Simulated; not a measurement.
# F6Cr2, r2SCAN: a self-consistent calculation at fixed positions

Program: an electronic-structure code (development build), plane waves with its own PAW datasets. The cell is a known structure type with other elements put in, at an estimated volume. It was generated, and needn't be a real material.

## Input

Lengths are in Å, energies in eV and positions fractional. Keys for the starting density, mixing and convergence are left out.

```yaml
crystal:
  lattice:
    - [2.205278, -1.577662, -3.988467]
    - [0.0, 2.711498, -3.988467]
    - [3.06847, 1.577662, 3.988467]
  atoms:
    - { symbol: F, position: [0.917, 0.583, 0.75] }
    - { symbol: F, position: [0.25, 0.917, 0.75] }
    - { symbol: F, position: [0.583, 0.25, 0.75] }
    - { symbol: F, position: [0.083, 0.417, 0.25] }
    - { symbol: F, position: [0.75, 0.083, 0.25] }
    - { symbol: F, position: [0.417, 0.75, 0.25] }
    - { symbol: Cr, position: [0.0, 0.0, 0.0], spin: 3.0 }
    - { symbol: Cr, position: [0.5, 0.5, 0.5], spin: 3.0 }
kpoints:
  mp_grid: { grid: [5, 5, 4], shift: [0.0, 0.0, 0.0] }
magnetization:
  spin_polarized: true
scf:
  occupations: { method: fermi_dirac }
hamiltonian:
  pseudopotentials: { kind: paw }
  xc: r2scan
basis:
  ecutwfc: 500
```

## Result

- Free energy: -11631.0504 eV per cell, -1453.8813 eV per atom (its zero depends on the PAW datasets)
- Energy extrapolated to zero smearing: -11631.0504 eV per cell
- Valence electrons: 70
- k-points at the start of the run: 33
- Spin: collinear
- Total spin moment of the cell: about 6.0 μB

Electrons near each atom are the smooth valence density's integral over a sphere (radii in Å: F 0.96, Cr 1.40). The spheres may overlap, only waves up to 11 Å⁻¹ are summed, and the values aren't ionic charges. The spin moments are the program's own, from other spheres that don't overlap.

| Atom | Electrons | Spin moment, μB |
|---|---|---|
| F 1 | 6.75 | 0.02 |
| F 2 | 6.75 | 0.02 |
| F 3 | 6.75 | 0.02 |
| F 4 | 6.75 | 0.02 |
| F 5 | 6.75 | 0.02 |
| F 6 | 6.75 | 0.02 |
| Cr 7 | 13.73 | 2.47 |
| Cr 8 | 13.73 | 2.47 |

Long-wave Fourier components of the smooth valence density, as its integral over the cell times exp(-iG·r), in electrons:

| h k l | d, Å | Re | Im |
|---|---|---|---|
| 1 1 0 | 3.547 | 19.9 | 0.00 |
| 0 1 -1 | 3.547 | 19.9 | 0.00 |
| 1 0 -1 | 3.547 | 19.9 | 0.00 |
| 0 1 1 | 2.618 | 16.7 | 0.00 |
| 1 1 -2 | 2.618 | 16.7 | 0.00 |
| 1 0 1 | 2.618 | 16.7 | 0.00 |
| 1 2 -1 | 2.411 | 1.52 | 0.00 |
| 2 1 -1 | 2.411 | 1.52 | 0.00 |
| 1 -1 0 | 2.411 | 1.52 | 0.00 |
| 0 0 2 | 2.239 | -12.0 | 0.00 |
| 2 1 -2 | 2.123 | 22.1 | 0.00 |
| 1 2 0 | 2.123 | 22.1 | 0.00 |
| 1 2 -2 | 2.123 | -22.1 | 0.00 |
| 1 -1 1 | 2.123 | 22.1 | 0.00 |

This state isn't known to be the ground state.
